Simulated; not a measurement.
# V2Rb2Cl6, a composed functional: a self-consistent calculation at fixed positions

Program: an electronic-structure code (development build), plane waves with its own PAW datasets. The cell is a known structure type with other elements put in, then strained and with its atoms displaced. It was generated, and needn't be a real material.

## Input

Lengths are in Å, energies in eV and positions fractional. Keys for the starting density, mixing and convergence are left out.

```yaml
crystal:
  lattice:
    - [3.5273, 6.250863, 0.045209]
    - [-3.509391, 6.240523, 0.160466]
    - [-0.096225, 0.099138, 5.959817]
  atoms:
    - { symbol: V, position: [0.995745, 0.001307, 0.001037] }
    - { symbol: V, position: [0.008129, 0.008924, 0.501755] }
    - { symbol: Rb, position: [0.310409, 0.345119, 0.759332] }
    - { symbol: Rb, position: [0.661906, 0.670546, 0.261551] }
    - { symbol: Cl, position: [0.180924, 0.140173, 0.277346] }
    - { symbol: Cl, position: [0.864224, 0.316046, 0.728454] }
    - { symbol: Cl, position: [0.687944, 0.132155, 0.247189] }
    - { symbol: Cl, position: [0.83548, 0.839628, 0.748703] }
    - { symbol: Cl, position: [0.160555, 0.657603, 0.266885] }
    - { symbol: Cl, position: [0.31948, 0.845193, 0.763242] }
kpoints:
  mp_grid: { grid: [3, 3, 3], shift: [0.5, 0.5, 0.5] }
magnetization:
  spin_polarized: false
scf:
  occupations: { method: fermi_dirac }
  lower_state_search: "off"
hamiltonian:
  pseudopotentials: { kind: paw }
  xc: { exchange: slater, correlation: pbe }
basis:
  ecutwfc: 420
```

## Result

- Free energy: -18097.3469 eV per cell, -1809.7347 eV per atom (its zero depends on the PAW datasets)
- Energy extrapolated to zero smearing: -18097.0695 eV per cell
- Valence electrons: 86
- k-points at the start of the run: 14
- Spin: not polarised

Electrons near each atom are the smooth valence density's integral over a sphere (radii in Å: V 1.40, Rb 1.40, Cl 1.28). The spheres may overlap, only waves up to 11 Å⁻¹ are summed, and the values aren't ionic charges.

| Atom | Electrons |
|---|---|
| V 1 | 12.02 |
| V 2 | 12.20 |
| Rb 3 | 7.41 |
| Rb 4 | 7.41 |
| Cl 5 | 6.19 |
| Cl 6 | 6.20 |
| Cl 7 | 6.18 |
| Cl 8 | 6.14 |
| Cl 9 | 6.13 |
| Cl 10 | 6.18 |

Long-wave Fourier components of the smooth valence density, as its integral over the cell times exp(-iG·r), in electrons:

| h k l | d, Å | Re | Im |
|---|---|---|---|
| 1 1 0 | 6.243 | 20.6 | -1.02 |
| 1 0 0 | 6.138 | 24.3 | -1.59 |
| 0 1 0 | 6.119 | 24.1 | 0.17 |
| 0 0 1 | 5.955 | -2.00 | 0.09 |
| 1 1 1 | 4.382 | -0.81 | 2.52 |
| 0 1 1 | 4.366 | 3.20 | 0.18 |
| 1 0 -1 | 4.300 | -4.09 | -1.35 |
| 1 0 1 | 4.248 | 1.62 | 2.33 |
| 1 1 -1 | 4.239 | 1.22 | 2.56 |
| 0 1 -1 | 4.175 | -2.48 | 1.61 |
| 2 1 0 | 3.588 | 19.6 | -0.28 |
| 1 2 0 | 3.576 | 19.8 | -1.99 |
| 1 -1 0 | 3.517 | 20.0 | 2.90 |
| 1 2 1 | 3.129 | 1.49 | 1.74 |

This state isn't known to be the ground state.
